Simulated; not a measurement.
# Li2CoS2, r2SCAN: a self-consistent calculation at fixed positions

Program: an electronic-structure code (development build), plane waves with its own PAW datasets. The cell is a known structure type with other elements put in, at an estimated volume. It was generated, and needn't be a real material.

## Input

Lengths are in Å, energies in eV and positions fractional. Keys for the starting density, mixing and convergence are left out.

```yaml
crystal:
  lattice:
    - [1.80616061, 3.12836054, 0.0]
    - [-1.80616061, 3.12836054, 0.0]
    - [0.0, 0.0, 5.99566147]
  atoms:
    - { symbol: Li, position: [0.6667, 0.6666, 0.391] }
    - { symbol: Li, position: [0.3333, 0.3334, 0.609] }
    - { symbol: Co, position: [0.0, 0.0, 0.0] }
    - { symbol: S, position: [0.3333, 0.3334, 0.249] }
    - { symbol: S, position: [0.6667, 0.6666, 0.751] }
kpoints:
  mp_grid: { grid: [6, 6, 3], shift: [0.0, 0.0, 0.5] }
magnetization:
  spin_polarized: false
scf:
  occupations: { method: fermi_dirac, width: 0.0397 }
  lower_state_search: "off"
hamiltonian:
  pseudopotentials: { kind: paw }
  xc: r2scan
basis:
  ecutwfc: 500
```

## Result

- Free energy: -7356.2930 eV per cell, -1471.2586 eV per atom (its zero depends on the PAW datasets)
- Energy extrapolated to zero smearing: -7356.2732 eV per cell
- Valence electrons: 35
- k-points at the start of the run: 34
- Spin: not polarised

Electrons near each atom are the smooth valence density's integral over a sphere (radii in Å: Li 1.40, Co 1.39, S 1.32). The spheres may overlap, only waves up to 11 Å⁻¹ are summed, and the values aren't ionic charges.

| Atom | Electrons |
|---|---|
| Li 1 | 3.66 |
| Li 2 | 3.66 |
| Co 3 | 16.19 |
| S 4 | 5.49 |
| S 5 | 5.49 |

Long-wave Fourier components of the smooth valence density, as its integral over the cell times exp(-iG·r), in electrons:

| h k l | d, Å | Re | Im |
|---|---|---|---|
| 0 0 1 | 5.996 | 11.7 | 0.00 |
| 0 1 0 | 3.128 | 8.00 | 0.00 |
| 1 0 0 | 3.128 | 8.00 | 0.00 |
| 1 1 0 | 3.128 | 8.00 | 0.00 |
| 0 0 2 | 2.998 | 7.93 | 0.00 |
| 0 1 1 | 2.773 | 11.5 | 0.00 |
| 0 1 -1 | 2.773 | 15.5 | 0.00 |
| 1 0 1 | 2.773 | 11.5 | 0.00 |
| 1 0 -1 | 2.773 | 15.5 | 0.00 |
| 1 1 1 | 2.773 | 15.5 | 0.00 |
| 1 1 -1 | 2.773 | 11.5 | 0.00 |
| 0 1 2 | 2.164 | 8.45 | 0.00 |
| 0 1 -2 | 2.164 | 13.6 | 0.00 |
| 1 0 2 | 2.164 | 8.44 | 0.00 |

This state isn't known to be the ground state.
